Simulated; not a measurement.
# Pb6Y2, a composed functional: a self-consistent calculation at fixed positions

Program: an electronic-structure code (development build), plane waves with its own PAW datasets. The cell is a known structure type with other elements put in, at an estimated volume. It was generated, and needn't be a real material.

## Input

Lengths are in Å, energies in eV and positions fractional. Keys for the starting density, mixing and convergence are left out.

```yaml
crystal:
  lattice:
    - [0.0, 5.132172, 0.0]
    - [5.132172, 0.0, 0.0]
    - [2.566086, 2.566086, -11.091037]
  atoms:
    - { symbol: Pb, position: [0.75, 0.25, 0.5] }
    - { symbol: Pb, position: [0.25, 0.75, 0.5] }
    - { symbol: "Y", position: [0.1195, 0.1195, 0.761] }
    - { symbol: "Y", position: [0.8805, 0.8805, 0.239] }
    - { symbol: Pb, position: [0.5, 0.0, 0.0] }
    - { symbol: Pb, position: [0.0, 0.5, 0.0] }
    - { symbol: Pb, position: [0.366, 0.366, 0.268] }
    - { symbol: Pb, position: [0.634, 0.634, 0.732] }
kpoints:
  mp_grid: { grid: [4, 4, 2], shift: [0.5, 0.5, 0.0] }
magnetization:
  spin_polarized: false
scf:
  occupations: { method: fermi_dirac }
  lower_state_search: "off"
hamiltonian:
  pseudopotentials: { kind: paw }
  xc:
    exchange: { pbe: { weight: 1.0, kappa: 0.777, mu: 0.2105 } }
    correlation: pbe
basis:
  ecutwfc: 420
```

## Result

- Free energy: -79027.3924 eV per cell, -9878.4241 eV per atom (its zero depends on the PAW datasets)
- Energy extrapolated to zero smearing: -79027.3159 eV per cell
- Valence electrons: 106
- k-points at the start of the run: 12
- Spin: not polarised

Electrons near each atom are the smooth valence density's integral over a sphere (radii in Å: Pb 1.40, Y 1.40). The spheres may overlap, only waves up to 11 Å⁻¹ are summed, and the values aren't ionic charges.

| Atom | Electrons |
|---|---|
| Pb 1 | 11.92 |
| Pb 2 | 11.92 |
| Y 3 | 8.64 |
| Y 4 | 8.64 |
| Pb 5 | 11.92 |
| Pb 6 | 11.92 |
| Pb 7 | 11.93 |
| Pb 8 | 11.93 |

Long-wave Fourier components of the smooth valence density, as the integral over the cell of the density times exp(-iG·r), in electrons:

| h k l | d, Å | Re | Im |
|---|---|---|---|
| 0 0 1 | 11.091 | -1.58 | 0.00 |
| 0 0 2 | 5.545 | 6.71 | 0.00 |
| 0 1 0 | 5.000 | -2.95 | 0.00 |
| 0 1 1 | 5.000 | -2.94 | 0.00 |
| 1 0 0 | 5.000 | -2.95 | 0.00 |
| 1 0 1 | 5.000 | -2.94 | 0.00 |
| 0 1 2 | 4.216 | 7.33 | 0.00 |
| 0 1 -1 | 4.216 | 7.33 | 0.00 |
| 1 0 2 | 4.216 | 7.33 | 0.00 |
| 1 0 -1 | 4.216 | 7.33 | 0.00 |
| 0 0 3 | 3.697 | 3.30 | 0.00 |
| 1 1 1 | 3.629 | -5.48 | 0.00 |
| 1 -1 0 | 3.629 | -5.47 | 0.00 |
| 1 1 0 | 3.449 | -1.13 | 0.00 |

This state isn't known to be the ground state.
